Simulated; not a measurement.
# Pt2Al2F10, PBEsol: a self-consistent calculation at fixed positions

Program: an electronic-structure code (development build), plane waves with its own PAW datasets. The cell is a slab in vacuum. It was generated, and needn't be a real material.

## Input

Lengths are in Å, energies in eV and positions fractional. Keys for the starting density, mixing and convergence are left out.

```yaml
crystal:
  lattice:
    - [5.335582, 0.0, 0.0]
    - [-2.602708, 6.869595, 0.0]
    - [0.0, 0.0, 21.17669781]
  atoms:
    - { symbol: Pt, position: [0.668496, 0.713759, 0.48811948] }
    - { symbol: Pt, position: [0.22956, 0.349793, 0.59285101] }
    - { symbol: Al, position: [0.641819, 0.181256, 0.49671041] }
    - { symbol: Al, position: [0.240352, 0.827249, 0.59861542] }
    - { symbol: F, position: [0.341129, 0.631384, 0.43996009] }
    - { symbol: F, position: [0.932586, 0.248602, 0.54389841] }
    - { symbol: F, position: [0.379386, 0.124352, 0.43705741] }
    - { symbol: F, position: [0.963935, 0.75594, 0.54504368] }
    - { symbol: F, position: [0.833312, 0.354719, 0.43907132] }
    - { symbol: F, position: [0.434913, 0.034822, 0.549351] }
    - { symbol: F, position: [0.780574, 0.023574, 0.45068565] }
    - { symbol: F, position: [0.362459, 0.640082, 0.57023882] }
    - { symbol: F, position: [0.94425, 0.728159, 0.40138458] }
    - { symbol: F, position: [0.520068, 0.413286, 0.52110732] }
kpoints:
  mp_grid: { grid: [4, 3, 1], shift: [0.5, 0.0, 0.0] }
magnetization:
  spin_polarized: false
scf:
  occupations: { method: fermi_dirac }
  lower_state_search: "off"
hamiltonian:
  pseudopotentials: { kind: paw }
  xc: pbesol
efield:
  axis: 3
  dipole_correction: true
  amplitude: -0.229
basis:
  ecutwfc: 420
```

## Result

- Free energy: -33810.2011 eV per cell, -2415.0144 eV per atom (its zero depends on the PAW datasets)
- Energy extrapolated to zero smearing: -33809.9870 eV per cell
- Valence electrons: 112
- k-points at the start of the run: 6
- Spin: not polarised

Electrons near each atom are the smooth valence density's integral over a sphere (radii in Å: Pt 1.40, Al 1.40, F 0.96). The spheres may overlap, only waves up to 11 Å⁻¹ are summed, and the values aren't ionic charges.

| Atom | Electrons |
|---|---|
| Pt 1 | 16.82 |
| Pt 2 | 17.10 |
| Al 3 | 4.77 |
| Al 4 | 2.99 |
| F 5 | 6.58 |
| F 6 | 6.86 |
| F 7 | 6.61 |
| F 8 | 6.80 |
| F 9 | 6.61 |
| F 10 | 6.82 |
| F 11 | 6.61 |
| F 12 | 6.74 |
| F 13 | 6.39 |
| F 14 | 6.67 |

Long-wave Fourier components of the smooth valence density, as its integral over the cell times exp(-iG·r), in electrons:

| h k l | d, Å | Re | Im |
|---|---|---|---|
| 0 0 1 | 21.177 | -103 | 5.70 |
| 0 0 2 | 10.588 | 77.6 | -8.71 |
| 0 0 3 | 7.059 | -45.0 | 8.07 |
| 0 1 0 | 6.870 | -12.5 | 3.08 |
| 0 1 1 | 6.534 | 18.2 | -8.59 |
| 0 1 -1 | 6.534 | 3.43 | 1.31 |
| 0 1 2 | 5.763 | -18.2 | 13.4 |
| 0 1 -2 | 5.763 | 5.37 | -3.07 |
| 0 0 4 | 5.294 | 13.7 | -4.84 |
| 1 0 0 | 4.989 | -7.86 | -0.74 |
| 1 -1 0 | 4.958 | 13.1 | 10.2 |
| 0 1 3 | 4.923 | 12.7 | -16.2 |
| 0 1 -3 | 4.923 | -10.6 | 1.64 |
| 1 0 1 | 4.856 | 21.6 | -3.30 |

This state isn't known to be the ground state.
